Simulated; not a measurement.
# Bi2Ba2S8B2, PBE: a self-consistent calculation at fixed positions

Program: an electronic-structure code (development build), plane waves with its own PAW datasets. The cell is a crystal's, with a point defect. It was generated, and needn't be a real material. It carries a charge of +1 e.

## Input

Lengths are in Å, energies in eV and positions fractional. Keys for the starting density, mixing and convergence are left out.

```yaml
crystal:
  lattice:
    - [-0.001434, 6.270483, -0.079184]
    - [7.513817, -3.136963, 0.040172]
    - [1.523691, 0.093527, -7.530665]
  atoms:
    - { symbol: Bi, position: [0.454263, 0.909287, 0.255865] }
    - { symbol: Bi, position: [0.545111, 0.093489, 0.744163] }
    - { symbol: Ba, position: [0.819085, 0.646394, 0.691804] }
    - { symbol: Ba, position: [0.182894, 0.360855, 0.302306] }
    - { symbol: S, position: [0.341352, 0.685941, 0.548075] }
    - { symbol: S, position: [0.662957, 0.318157, 0.450013] }
    - { symbol: S, position: [0.954794, 0.934067, 0.321227] }
    - { symbol: S, position: [0.03075, 0.065624, 0.678346] }
    - { symbol: S, position: [0.604973, 0.713007, 0.06624] }
    - { symbol: S, position: [0.88756, 0.284057, 0.927193] }
    - { symbol: S, position: [0.383249, 0.278291, 0.932674] }
    - { symbol: B, position: [0.10516, 0.715204, 0.071275] }
    - { symbol: B, position: [0.898782, 0.796419, 0.157303] }
    - { symbol: S, position: [0.113958, 0.210965, 0.83961] }
kpoints:
  mp_grid: { grid: [3, 3, 3], shift: [0.0, 0.0, 0.5] }
magnetization:
  spin_polarized: true
scf:
  occupations: { method: gaussian, width: 0.2058 }
hamiltonian:
  pseudopotentials: { kind: paw }
  xc: pbe
total_charge: 1
basis:
  ecutwfc: 420
```

## Result

- Free energy: -44229.1684 eV per cell, -3159.2263 eV per atom (its zero depends on the PAW datasets)
- Energy extrapolated to zero smearing: -44229.1339 eV per cell
- Valence electrons: 103
- k-points at the start of the run: 14
- Spin: collinear
- Total spin moment of the cell: about 1.8 μB

Electrons near each atom are the smooth valence density's integral over a sphere (radii in Å: Bi 1.40, Ba 1.40, S 1.32, B 1.15). The spheres may overlap, only waves up to 11 Å⁻¹ are summed, and the values aren't ionic charges. The spin moments are the program's own, from other spheres that don't overlap.

| Atom | Electrons | Spin moment, μB |
|---|---|---|
| Bi 1 | 12.66 | 0.02 |
| Bi 2 | 12.63 | 0.02 |
| Ba 3 | 7.31 | 0.01 |
| Ba 4 | 7.31 | 0.02 |
| S 5 | 5.23 | 0.03 |
| S 6 | 5.21 | 0.02 |
| S 7 | 5.47 | 0.03 |
| S 8 | 5.76 | 0.01 |
| S 9 | 5.35 | 0.02 |
| S 10 | 5.62 | 0.01 |
| S 11 | 5.85 | 0.00 |
| B 12 | 2.31 | 0.37 |
| B 13 | 3.05 | 0.07 |
| S 14 | 6.86 | 0.00 |

Long-wave Fourier components of the smooth valence density, as the integral over the cell of the density times exp(-iG·r), in electrons:

| h k l | d, Å | Re | Im |
|---|---|---|---|
| 0 0 1 | 7.529 | -0.39 | 3.06 |
| 0 1 0 | 7.364 | 15.4 | -4.75 |
| 0 1 1 | 5.879 | 16.4 | -3.15 |
| 1 -1 0 | 5.779 | -5.29 | 3.06 |
| 1 0 0 | 5.757 | -9.68 | 0.10 |
| 1 0 1 | 4.813 | -7.95 | 2.05 |
| 0 1 -1 | 4.809 | -15.2 | -3.32 |
| 1 -1 -1 | 4.711 | -6.09 | 0.90 |
| 1 -1 1 | 4.468 | 14.1 | 2.54 |
| 1 0 -1 | 4.366 | 9.10 | -2.04 |
| 1 -2 0 | 3.875 | -9.83 | -0.47 |
| 1 1 0 | 3.855 | -12.2 | -2.79 |
| 0 0 2 | 3.764 | -19.2 | 2.68 |
| 1 1 1 | 3.698 | -12.2 | -2.60 |

This state isn't known to be the ground state.
